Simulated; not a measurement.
# S2Cu2, r2SCAN50: a self-consistent calculation at fixed positions

Program: an electronic-structure code (development build), plane waves with its own PAW datasets. The cell is a known structure type with other elements put in, at an estimated volume. It was generated, and needn't be a real material.

## Input

Lengths are in Å, energies in eV and positions fractional. Keys for the starting density, mixing and convergence are left out.

```yaml
crystal:
  lattice:
    - [1.704257, 2.95186, 0.0]
    - [-1.704257, 2.95186, 0.0]
    - [0.0, 0.0, 5.715817]
  atoms:
    - { symbol: S, position: [0.0, 0.0, 0.0] }
    - { symbol: S, position: [0.0, 0.0, 0.5] }
    - { symbol: Cu, position: [0.3333, 0.3334, 0.25], spin: 1.0 }
    - { symbol: Cu, position: [0.6666, 0.6667, 0.75], spin: 1.0 }
kpoints:
  mp_grid: { grid: [4, 4, 2], shift: [0, 0, 0] }
magnetization:
  spin_polarized: true
scf:
  occupations: { method: fermi_dirac }
hamiltonian:
  pseudopotentials: { kind: paw }
  xc: r2scan50
basis:
  ecutwfc: 500
```

## Result

The hybrid ran on the mesh above. Its free energy and density were then corrected to a 6×6×3 mesh, by adding the change that an r2SCAN run showed between the two meshes.

- Free energy: -15064.0624 eV per cell, -3766.0156 eV per atom (its zero depends on the PAW datasets)
- Valence electrons: 50
- k-points at the start of the run: 14
- Spin: collinear
- Total spin moment of the cell: about 0.1 μB

Electrons near each atom are the smooth valence density's integral over a sphere (radii in Å: S 1.32, Cu 1.40). The spheres may overlap, only waves up to 11 Å⁻¹ are summed, and the values aren't ionic charges. The spin moments are the program's own, from other spheres that don't overlap.

| Atom | Electrons | Spin moment, μB |
|---|---|---|
| S 1 | 5.40 | 0.02 |
| S 2 | 5.40 | 0.02 |
| Cu 3 | 18.70 | 0.01 |
| Cu 4 | 18.70 | 0.01 |

Long-wave Fourier components of the smooth valence density, as its integral over the cell times exp(-iG·r), in electrons:

| h k l | d, Å | Re | Im |
|---|---|---|---|
| 1 1 0 | 2.952 | -9.57 | 0.00 |
| 0 1 0 | 2.952 | -9.58 | 0.00 |
| 1 0 0 | 2.952 | -9.58 | 0.00 |
| 0 0 2 | 2.858 | -23.8 | 0.00 |
| 1 1 1 | 2.623 | 23.8 | 0.00 |
| 1 1 -1 | 2.623 | -23.8 | 0.00 |
| 0 1 1 | 2.623 | -23.8 | 0.01 |
| 0 1 -1 | 2.623 | 23.8 | -0.01 |
| 1 0 1 | 2.623 | -23.8 | -0.01 |
| 1 0 -1 | 2.623 | 23.8 | 0.01 |
| 1 1 2 | 2.053 | 13.5 | 0.00 |
| 1 1 -2 | 2.053 | 13.5 | 0.00 |
| 0 1 2 | 2.053 | 13.5 | 0.00 |
| 0 1 -2 | 2.053 | 13.5 | 0.00 |

This state isn't known to be the ground state.
